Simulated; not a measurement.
# Ga, r2SCAN: a self-consistent calculation at fixed positions

Program: an electronic-structure code (development build), plane waves with its own PAW datasets. The system is an isolated atom, molecule or cluster in a periodic box.

## Input

Lengths are in Å, energies in eV and positions fractional. Keys for the starting density, mixing and convergence are left out.

```yaml
crystal:
  lattice:
    - [8.85736, 0.0, 0.0]
    - [0.0, 9.035729, 0.0]
    - [0.0, 0.0, 11.445511]
  atoms:
    - { symbol: Ga, position: [0.24377, 0.960491, 0.019479] }
kpoints:
  mp_grid: { grid: [1, 1, 1], shift: [0.0, 0.0, 0.0] }
magnetization:
  spin_polarized: false
scf:
  occupations: { method: fermi_dirac }
  lower_state_search: "off"
hamiltonian:
  pseudopotentials: { kind: paw }
  xc: r2scan
basis:
  ecutwfc: 500
```

## Result

- Free energy: -3787.1315 eV per cell, -3787.1315 eV per atom (its zero depends on the PAW datasets)
- Energy extrapolated to zero smearing: -3786.9983 eV per cell
- Valence electrons: 13
- k-points at the start of the run: 1
- Spin: not polarised

Electrons near each atom are the smooth valence density's integral over a sphere (radii in Å: Ga 1.40). The spheres may overlap, only waves up to 11 Å⁻¹ are summed, and the values aren't ionic charges.

| Atom | Electrons |
|---|---|
| Ga 1 | 11.48 |

Long-wave Fourier components of the smooth valence density, as its integral over the cell times exp(-iG·r), in electrons:

| h k l | d, Å | Re | Im |
|---|---|---|---|
| 0 0 1 | 11.445 | 12.4 | -1.53 |
| 0 1 0 | 9.036 | 11.9 | 3.02 |
| 1 0 0 | 8.857 | 0.48 | -12.3 |
| 0 1 1 | 7.092 | 11.8 | 1.49 |
| 0 1 -1 | 7.092 | 11.1 | 4.31 |
| 1 0 1 | 7.005 | -0.99 | -11.8 |
| 1 0 -1 | 7.005 | 1.91 | -11.7 |
| 1 1 0 | 6.325 | 3.31 | -11.2 |
| 1 -1 0 | 6.325 | -2.43 | -11.4 |
| 0 0 2 | 5.723 | 11.0 | -2.75 |
| 1 1 1 | 5.536 | 1.86 | -11.2 |
| 1 1 -1 | 5.536 | 4.52 | -10.4 |
| 1 -1 1 | 5.536 | -3.69 | -10.7 |
| 1 -1 -1 | 5.536 | -0.98 | -11.3 |

This state isn't known to be the ground state.
